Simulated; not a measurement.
# RuLu, a composed functional: a self-consistent calculation at fixed positions

Program: an electronic-structure code (development build), plane waves with its own PAW datasets. The cell matches entry 1523886 of the Crystallography Open Database, at 0.974 times its volume per atom.

## Input

Lengths are in Å, energies in eV and positions fractional. Keys for the starting density, mixing and convergence are left out.

```yaml
crystal:
  lattice:
    - [3.300401, 0.0, 0.0]
    - [0.0, 3.300401, 0.0]
    - [0.0, 0.0, 3.300401]
  atoms:
    - { symbol: Ru, position: [0.5, 0.5, 0.5] }
    - { symbol: Lu, position: [0.0, 0.0, 0.0] }
kpoints:
  mp_grid: { grid: [5, 5, 5], shift: [0.5, 0.5, 0.5] }
magnetization:
  spin_polarized: false
scf:
  occupations: { method: fermi_dirac, width: 0.0705 }
  lower_state_search: "off"
hamiltonian:
  pseudopotentials: { kind: paw }
  xc: { exchange: { slater: 0.49, b88: 0.51 }, correlation: pbesol }
basis:
  ecutwfc: 420
```

## Result

- Free energy: -20419.4815 eV per cell, -10209.7408 eV per atom (its zero depends on the PAW datasets)
- Energy extrapolated to zero smearing: -20419.4758 eV per cell
- Valence electrons: 41
- k-points at the start of the run: 10
- Spin: not polarised

Electrons near each atom are the smooth valence density's integral over a sphere (radii in Å: Ru 1.40, Lu 1.40). The spheres may overlap, only waves up to 11 Å⁻¹ are summed, and the values aren't ionic charges.

| Atom | Electrons |
|---|---|
| Ru 1 | 15.18 |
| Lu 2 | 23.20 |

Long-wave Fourier components of the smooth valence density, as its integral over the cell times exp(-iG·r), in electrons:

| h k l | d, Å | Re | Im |
|---|---|---|---|
| 0 0 1 | 3.300 | 7.65 | 0.00 |
| 0 1 0 | 3.300 | 7.65 | 0.00 |
| 1 0 0 | 3.300 | 7.65 | 0.00 |
| 0 1 1 | 2.334 | 21.7 | 0.00 |
| 0 1 -1 | 2.334 | 21.7 | 0.00 |
| 1 0 1 | 2.334 | 21.7 | 0.00 |
| 1 0 -1 | 2.334 | 21.7 | 0.00 |
| 1 1 0 | 2.334 | 21.7 | 0.00 |
| 1 -1 0 | 2.334 | 21.7 | 0.00 |
| 1 1 1 | 1.905 | 6.64 | 0.00 |
| 1 1 -1 | 1.905 | 6.64 | 0.00 |
| 1 -1 1 | 1.905 | 6.64 | 0.00 |
| 1 -1 -1 | 1.905 | 6.64 | 0.00 |
| 0 0 2 | 1.650 | 13.8 | 0.00 |

This state isn't known to be the ground state.
